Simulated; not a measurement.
# O6Ga2In2, PBE: a self-consistent calculation at fixed positions

Program: an electronic-structure code (development build), plane waves with its own PAW datasets. The cell is strained, with displaced atoms. It was generated, and needn't be a real material.

## Input

Lengths are in Å, energies in eV and positions fractional. Keys for the starting density, mixing and convergence are left out.

```yaml
crystal:
  lattice:
    - [1.618357, 2.819992, 0.047393]
    - [-1.677593, 2.854192, 0.107572]
    - [-0.218879, 0.325414, 12.179146]
  atoms:
    - { symbol: O, position: [0.293487, 0.433378, 0.08324] }
    - { symbol: O, position: [0.666775, 0.645375, 0.593926] }
    - { symbol: O, position: [0.307939, 0.304939, 0.416499] }
    - { symbol: O, position: [0.696631, 0.61054, 0.90606] }
    - { symbol: O, position: [0.953633, 0.076101, 0.241054] }
    - { symbol: O, position: [0.946516, 0.049555, 0.744753] }
    - { symbol: Ga, position: [0.361083, 0.215881, 0.256644] }
    - { symbol: Ga, position: [0.676611, 0.653121, 0.750313] }
    - { symbol: In, position: [0.981805, 0.975343, 0.003209] }
    - { symbol: In, position: [0.989008, 0.038833, 0.498367] }
kpoints:
  mp_grid: { grid: [6, 6, 2], shift: [0.5, 0.5, 0.5] }
magnetization:
  spin_polarized: false
scf:
  occupations: { method: fermi_dirac }
  lower_state_search: "off"
hamiltonian:
  pseudopotentials: { kind: paw }
  xc: pbe
basis:
  ecutwfc: 420
```

## Result

- Free energy: -22164.5417 eV per cell, -2216.4542 eV per atom (its zero depends on the PAW datasets)
- Energy extrapolated to zero smearing: -22164.5416 eV per cell
- Valence electrons: 88
- k-points at the start of the run: 36
- Spin: not polarised

Electrons near each atom are the smooth valence density's integral over a sphere (radii in Å: O 0.95, Ga 1.40, In 1.40). The spheres may overlap, only waves up to 11 Å⁻¹ are summed, and the values aren't ionic charges.

| Atom | Electrons |
|---|---|
| O 1 | 5.82 |
| O 2 | 5.73 |
| O 3 | 5.80 |
| O 4 | 5.73 |
| O 5 | 5.93 |
| O 6 | 5.83 |
| Ga 7 | 13.64 |
| Ga 8 | 13.40 |
| In 9 | 12.04 |
| In 10 | 11.86 |

Long-wave Fourier components of the smooth valence density, as the integral over the cell of the density times exp(-iG·r), in electrons:

| h k l | d, Å | Re | Im |
|---|---|---|---|
| 0 0 1 | 12.160 | -0.32 | 0.37 |
| 0 0 2 | 6.080 | -2.28 | -0.25 |
| 0 0 3 | 4.053 | 0.85 | -1.19 |
| 0 0 4 | 3.040 | 30.9 | -0.31 |
| 0 1 0 | 2.872 | 7.61 | -5.07 |
| 1 1 0 | 2.834 | 3.71 | -4.59 |
| 0 1 1 | 2.832 | -25.5 | -2.75 |
| 1 0 0 | 2.824 | 6.83 | 4.76 |
| 1 1 1 | 2.793 | 21.4 | 7.62 |
| 0 1 -1 | 2.760 | 19.8 | 11.7 |
| 1 0 -1 | 2.753 | 24.0 | 0.03 |
| 1 0 1 | 2.749 | -21.6 | 1.53 |
| 1 1 -1 | 2.728 | -15.9 | 0.51 |
| 0 1 2 | 2.657 | 6.71 | 4.21 |

This state isn't known to be the ground state.
